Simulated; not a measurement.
# As6Al4K5, r2SCAN: a self-consistent calculation at fixed positions

Program: an electronic-structure code (development build), plane waves with its own PAW datasets. The cell is a crystal's, with a point defect. It was generated, and needn't be a real material.

## Input

Lengths are in Å, energies in eV and positions fractional. Keys for the starting density, mixing and convergence are left out.

```yaml
crystal:
  lattice:
    - [10.212399, 0.023008, -0.003917]
    - [0.013135, 5.882747, 0.025155]
    - [-2.570292, 0.023846, 6.756345]
  atoms:
    - { symbol: As, position: [0.526906, 0.284324, 0.168223] }
    - { symbol: As, position: [0.47765, 0.707622, 0.821598] }
    - { symbol: As, position: [0.17003, 0.20217, 0.76501] }
    - { symbol: As, position: [0.794587, 0.758279, 0.27659] }
    - { symbol: As, position: [0.762484, 0.244755, 0.843058] }
    - { symbol: As, position: [0.238656, 0.744255, 0.133053] }
    - { symbol: Al, position: [0.649625, 0.004354, 0.022406] }
    - { symbol: Al, position: [0.357373, 0.490658, 0.987848] }
    - { symbol: Al, position: [0.347112, 0.948692, 0.955206] }
    - { symbol: Al, position: [0.652267, 0.464895, 0.023072] }
    - { symbol: K, position: [0.437496, 0.274898, 0.524627] }
    - { symbol: K, position: [0.835792, 0.221121, 0.433029] }
    - { symbol: K, position: [0.153397, 0.728784, 0.508234] }
    - { symbol: K, position: [0.097376, 0.245075, 0.156509] }
    - { symbol: K, position: [0.910663, 0.76594, 0.879564] }
kpoints:
  mp_grid: { grid: [2, 3, 3], shift: [0.0, 0.5, 0.5] }
magnetization:
  spin_polarized: false
scf:
  occupations: { method: fermi_dirac }
  lower_state_search: "off"
hamiltonian:
  pseudopotentials: { kind: paw }
  xc: r2scan
basis:
  ecutwfc: 500
```

## Result

- Free energy: -39068.1154 eV per cell, -2604.5410 eV per atom (its zero depends on the PAW datasets)
- Energy extrapolated to zero smearing: -39068.0113 eV per cell
- Valence electrons: 147
- k-points at the start of the run: 10
- Spin: not polarised

Electrons near each atom are the smooth valence density's integral over a sphere (radii in Å: As 1.40, Al 1.40, K 1.40). The spheres may overlap, only waves up to 11 Å⁻¹ are summed, and the values aren't ionic charges.

| Atom | Electrons |
|---|---|
| As 1 | 14.64 |
| As 2 | 14.51 |
| As 3 | 14.15 |
| As 4 | 14.16 |
| As 5 | 14.21 |
| As 6 | 14.29 |
| Al 7 | 2.28 |
| Al 8 | 2.62 |
| Al 9 | 2.39 |
| Al 10 | 2.61 |
| K 11 | 7.85 |
| K 12 | 7.90 |
| K 13 | 7.86 |
| K 14 | 7.86 |
| K 15 | 7.85 |

Long-wave Fourier components of the smooth valence density, as its integral over the cell times exp(-iG·r), in electrons:

| h k l | d, Å | Re | Im |
|---|---|---|---|
| 1 0 0 | 9.543 | -6.22 | -1.48 |
| 1 0 -1 | 6.765 | -14.3 | -0.19 |
| 0 0 1 | 6.755 | 24.6 | -0.70 |
| 0 1 0 | 5.883 | -1.61 | -6.79 |
| 1 1 0 | 5.024 | 18.5 | 5.26 |
| 1 -1 0 | 4.992 | 1.74 | -3.82 |
| 2 0 -1 | 4.781 | -0.13 | -10.9 |
| 2 0 0 | 4.772 | -16.1 | -0.31 |
| 1 0 1 | 4.771 | -2.50 | -1.50 |
| 0 1 1 | 4.455 | 9.11 | 7.35 |
| 1 -1 -1 | 4.447 | 14.4 | 2.57 |
| 1 1 -1 | 4.431 | -15.9 | -10.4 |
| 0 1 -1 | 4.417 | -11.7 | 1.45 |
| 1 1 1 | 3.723 | 30.6 | -4.05 |

This state isn't known to be the ground state.
